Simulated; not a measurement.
# O3PbTi, r2SCAN: a self-consistent calculation at fixed positions

Program: an electronic-structure code (development build), plane waves with its own PAW datasets. The cell is strained, with displaced atoms. It was generated, and needn't be a real material.

## Input

Lengths are in Å, energies in eV and positions fractional. Keys for the starting density, mixing and convergence are left out.

```yaml
crystal:
  lattice:
    - [4.03952964, -0.0347651, -0.00094571]
    - [-0.0347651, 3.90061293, -0.02450872]
    - [-0.00100164, -0.02595832, 4.33932821]
  atoms:
    - { symbol: O, position: [0.48338995, 0.01746976, 0.60526078] }
    - { symbol: O, position: [0.9903153, 0.49536493, 0.61000665] }
    - { symbol: O, position: [0.48497366, 0.50207693, 0.13062586] }
    - { symbol: Pb, position: [0.99901962, 0.99392186, 0.00756089] }
    - { symbol: Ti, position: [0.50111823, 0.47804004, 0.54504263] }
kpoints:
  mp_grid: { grid: [5, 5, 4], shift: [0.5, 0.5, 0.0] }
magnetization:
  spin_polarized: true
scf:
  occupations: { method: fermi_dirac, width: 0.0255 }
hamiltonian:
  pseudopotentials: { kind: paw }
  xc: r2scan
basis:
  ecutwfc: 500
```

## Result

- Free energy: -16135.6090 eV per cell, -3227.1218 eV per atom (its zero depends on the PAW datasets)
- Energy extrapolated to zero smearing: -16135.6090 eV per cell
- Valence electrons: 44
- k-points at the start of the run: 51
- Spin: collinear, with every site's spin moment under 0.01 μB

Electrons near each atom are the smooth valence density's integral over a sphere (radii in Å: O 0.95, Pb 1.40, Ti 1.40). The spheres may overlap, only waves up to 11 Å⁻¹ are summed, and the values aren't ionic charges.

| Atom | Electrons |
|---|---|
| O 1 | 5.74 |
| O 2 | 5.69 |
| O 3 | 5.68 |
| Pb 4 | 11.74 |
| Ti 5 | 11.87 |

Long-wave Fourier components of the smooth valence density, as the integral over the cell of the density times exp(-iG·r), in electrons:

| h k l | d, Å | Re | Im |
|---|---|---|---|
| 0 0 1 | 4.339 | -3.42 | 4.73 |
| 1 0 0 | 4.039 | -4.30 | -0.58 |
| 0 1 0 | 3.900 | -4.31 | -1.49 |
| 1 0 -1 | 2.957 | 11.4 | -1.20 |
| 1 0 1 | 2.955 | 10.9 | 0.95 |
| 0 1 -1 | 2.918 | 10.0 | 0.87 |
| 0 1 1 | 2.883 | 11.4 | 2.58 |
| 1 -1 0 | 2.830 | 9.43 | -1.84 |
| 1 1 0 | 2.781 | 9.20 | 1.20 |
| 1 -1 1 | 2.380 | 9.56 | -4.44 |
| 1 -1 -1 | 2.361 | 7.24 | 7.68 |
| 1 1 -1 | 2.351 | 8.14 | 6.02 |
| 1 1 1 | 2.332 | 8.46 | -6.04 |
| 0 0 2 | 2.170 | 10.6 | -13.3 |

This state isn't known to be the ground state.
